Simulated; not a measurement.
# Si2Pt2Sm, r2SCAN: a self-consistent calculation at fixed positions

Program: an electronic-structure code (development build), plane waves with its own PAW datasets. The cell is a known structure type with other elements put in, at an estimated volume. It was generated, and needn't be a real material.

## Input

Lengths are in Å, energies in eV and positions fractional. Keys for the starting density, mixing and convergence are left out.

```yaml
crystal:
  lattice:
    - [0.0, 4.192011, 0.0]
    - [4.192011, 0.0, 0.0]
    - [2.096006, 2.096006, -4.926815]
  atoms:
    - { symbol: Si, position: [0.375, 0.375, 0.25] }
    - { symbol: Si, position: [0.625, 0.625, 0.75] }
    - { symbol: Pt, position: [0.75, 0.25, 0.5] }
    - { symbol: Pt, position: [0.25, 0.75, 0.5] }
    - { symbol: Sm, position: [0.0, 0.0, 0.0] }
kpoints:
  mp_grid: { grid: [5, 5, 4], shift: [0.0, 0.0, 0.5] }
magnetization:
  spin_polarized: false
scf:
  occupations: { method: gaussian, width: 0.0138 }
  lower_state_search: standard
hamiltonian:
  pseudopotentials: { kind: paw }
  xc: r2scan
basis:
  ecutwfc: 500
```

## Result

- Free energy: -34610.0715 eV per cell, -6922.0143 eV per atom (its zero depends on the PAW datasets)
- Energy extrapolated to zero smearing: -34610.0713 eV per cell
- Valence electrons: 60
- k-points at the start of the run: 50 (the crystal's symmetry wasn't imposed)
- Spin: not polarised

Electrons near each atom are the smooth valence density's integral over a sphere (radii in Å: Si 1.40, Pt 1.40, Sm 1.40). The spheres may overlap, only waves up to 11 Å⁻¹ are summed, and the values aren't ionic charges.

| Atom | Electrons |
|---|---|
| Si 1 | 3.85 |
| Si 2 | 3.85 |
| Pt 3 | 17.32 |
| Pt 4 | 17.32 |
| Sm 5 | 13.70 |

Long-wave Fourier components of the smooth valence density, as its integral over the cell times exp(-iG·r), in electrons:

| h k l | d, Å | Re | Im |
|---|---|---|---|
| 0 0 1 | 4.927 | -17.2 | 0.00 |
| 0 1 1 | 3.857 | 8.03 | 0.00 |
| 1 0 1 | 3.857 | 8.03 | 0.00 |
| 0 1 0 | 3.857 | 8.04 | 0.00 |
| 1 0 0 | 3.857 | 8.04 | 0.00 |
| 1 -1 0 | 2.964 | -11.0 | 0.00 |
| 1 1 1 | 2.964 | -11.0 | 0.00 |
| 0 1 2 | 2.585 | 8.22 | 0.00 |
| 1 0 2 | 2.585 | 8.22 | 0.00 |
| 0 1 -1 | 2.585 | 8.22 | 0.00 |
| 1 0 -1 | 2.585 | 8.22 | 0.00 |
| 1 1 2 | 2.540 | 25.4 | 0.00 |
| 1 -1 1 | 2.540 | 25.4 | 0.00 |
| 1 -1 -1 | 2.540 | 25.4 | 0.00 |

This state isn't known to be the ground state.
